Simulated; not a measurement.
# B2Re6, r2SCAN: a self-consistent calculation at fixed positions

Program: an electronic-structure code (development build), plane waves with its own PAW datasets. The cell is strained, with displaced atoms. It was generated, and needn't be a real material.

## Input

Lengths are in Å, energies in eV and positions fractional. Keys for the starting density, mixing and convergence are left out.

```yaml
crystal:
  lattice:
    - [2.802139, -0.007664, -0.036768]
    - [1.413417, -4.615176, 0.001368]
    - [0.092341, 0.030787, -7.206184]
  atoms:
    - { symbol: B, position: [0.69262, 0.534476, 0.738656] }
    - { symbol: B, position: [0.255426, 0.506618, 0.249607] }
    - { symbol: Re, position: [0.44408, 0.169819, 0.753349] }
    - { symbol: Re, position: [0.546053, 0.87019, 0.255846] }
    - { symbol: Re, position: [0.124615, 0.716046, 0.957736] }
    - { symbol: Re, position: [0.895004, 0.273493, 0.452442] }
    - { symbol: Re, position: [0.826999, 0.262033, 0.068658] }
    - { symbol: Re, position: [0.154971, 0.711577, 0.566571] }
kpoints:
  mp_grid: { grid: [7, 4, 3], shift: [0.0, 0.5, 0.5] }
magnetization:
  spin_polarized: false
scf:
  occupations: { method: fermi_dirac }
  lower_state_search: "off"
hamiltonian:
  pseudopotentials: { kind: paw }
  xc: r2scan
basis:
  ecutwfc: 500
```

## Result

- Free energy: -65598.0214 eV per cell, -8199.7527 eV per atom (its zero depends on the PAW datasets)
- Energy extrapolated to zero smearing: -65597.9551 eV per cell
- Valence electrons: 96
- k-points at the start of the run: 42
- Spin: not polarised

Electrons near each atom are the smooth valence density's integral over a sphere (radii in Å: B 1.15, Re 1.40). The spheres may overlap, only waves up to 11 Å⁻¹ are summed, and the values aren't ionic charges.

| Atom | Electrons |
|---|---|
| B 1 | 3.77 |
| B 2 | 3.50 |
| Re 3 | 14.19 |
| Re 4 | 14.29 |
| Re 5 | 14.23 |
| Re 6 | 14.32 |
| Re 7 | 14.31 |
| Re 8 | 14.46 |

Long-wave Fourier components of the smooth valence density, as its integral over the cell times exp(-iG·r), in electrons:

| h k l | d, Å | Re | Im |
|---|---|---|---|
| 0 0 1 | 7.204 | -0.34 | -0.58 |
| 0 1 0 | 4.611 | 1.45 | -1.57 |
| 0 1 -1 | 3.899 | -1.32 | 3.39 |
| 0 1 1 | 3.869 | 3.06 | -2.39 |
| 0 0 2 | 3.602 | 6.48 | -3.45 |
| 0 1 -2 | 2.851 | -10.6 | -0.06 |
| 0 1 2 | 2.827 | -10.2 | 2.14 |
| 1 1 0 | 2.685 | 7.03 | 2.45 |
| 1 0 0 | 2.676 | 3.99 | -0.74 |
| 1 1 1 | 2.534 | -10.9 | 3.83 |
| 1 0 1 | 2.531 | 8.38 | 1.51 |
| 1 1 -1 | 2.497 | 13.7 | 3.21 |
| 1 0 -1 | 2.487 | -10.1 | 2.04 |
| 0 0 3 | 2.401 | 0.72 | -0.48 |

This state isn't known to be the ground state.
